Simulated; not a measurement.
# Eu2Si2K2S8, PBE: a self-consistent calculation at fixed positions

Program: an electronic-structure code (development build), plane waves with its own PAW datasets. The cell is strained, with displaced atoms. It was generated, and needn't be a real material.

## Input

Lengths are in Å, energies in eV and positions fractional. Keys for the starting density, mixing and convergence are left out.

```yaml
crystal:
  lattice:
    - [6.554033, -0.231982, -0.107547]
    - [-0.237614, 6.423515, 0.131805]
    - [-2.811595, 0.257982, 8.430062]
  atoms:
    - { symbol: Eu, position: [0.274939, 0.206698, 0.439801] }
    - { symbol: Eu, position: [0.745059, 0.703071, 0.55394] }
    - { symbol: Si, position: [0.723727, 0.182717, 0.319083] }
    - { symbol: Si, position: [0.288661, 0.686464, 0.678909] }
    - { symbol: K, position: [0.234162, 0.193623, 0.935852] }
    - { symbol: K, position: [0.762374, 0.691433, 0.059566] }
    - { symbol: S, position: [0.495729, 0.950059, 0.718734] }
    - { symbol: S, position: [0.513295, 0.43984, 0.292905] }
    - { symbol: S, position: [0.524696, 0.430073, 0.72676] }
    - { symbol: S, position: [0.483299, 0.943268, 0.274294] }
    - { symbol: S, position: [0.902127, 0.167886, 0.167063] }
    - { symbol: S, position: [0.085493, 0.679208, 0.831916] }
    - { symbol: S, position: [0.090764, 0.630355, 0.438693] }
    - { symbol: S, position: [0.92817, 0.136008, 0.567854] }
kpoints:
  mp_grid: { grid: [3, 3, 2], shift: [0.5, 0.5, 0.5] }
magnetization:
  spin_polarized: false
scf:
  occupations: { method: fermi_dirac }
  lower_state_search: "off"
hamiltonian:
  pseudopotentials: { kind: paw }
  xc: pbe
basis:
  ecutwfc: 420
```

## Result

- Free energy: -29102.0252 eV per cell, -2078.7161 eV per atom (its zero depends on the PAW datasets)
- Energy extrapolated to zero smearing: -29101.1889 eV per cell
- Valence electrons: 108
- k-points at the start of the run: 9
- Spin: not polarised

Electrons near each atom are the smooth valence density's integral over a sphere (radii in Å: Eu 1.40, Si 1.40, K 1.40, S 1.32). The spheres may overlap, only waves up to 11 Å⁻¹ are summed, and the values aren't ionic charges.

| Atom | Electrons |
|---|---|
| Eu 1 | 14.69 |
| Eu 2 | 14.67 |
| Si 3 | 4.17 |
| Si 4 | 4.00 |
| K 5 | 7.81 |
| K 6 | 7.81 |
| S 7 | 5.46 |
| S 8 | 5.45 |
| S 9 | 5.35 |
| S 10 | 5.47 |
| S 11 | 5.46 |
| S 12 | 5.38 |
| S 13 | 5.42 |
| S 14 | 5.39 |

Long-wave Fourier components of the smooth valence density, as its integral over the cell times exp(-iG·r), in electrons:

| h k l | d, Å | Re | Im |
|---|---|---|---|
| 0 0 1 | 8.378 | -25.5 | -0.02 |
| 0 1 0 | 6.408 | 0.13 | -0.76 |
| 1 0 0 | 6.176 | -5.32 | 0.57 |
| 1 0 -1 | 6.006 | 1.32 | -0.65 |
| 0 1 1 | 5.186 | -11.4 | -3.64 |
| 0 1 -1 | 4.998 | 12.6 | 3.99 |
| 1 -1 0 | 4.576 | 24.5 | -8.33 |
| 1 -1 -1 | 4.573 | -10.7 | 2.00 |
| 1 0 1 | 4.335 | 5.11 | 1.14 |
| 1 1 0 | 4.327 | -24.9 | -4.71 |
| 1 1 -1 | 4.213 | 9.98 | -0.74 |
| 0 0 2 | 4.189 | 11.4 | 1.27 |
| 1 0 -2 | 4.162 | -12.8 | 1.69 |
| 1 -1 1 | 3.623 | -5.98 | 1.34 |

This state isn't known to be the ground state.
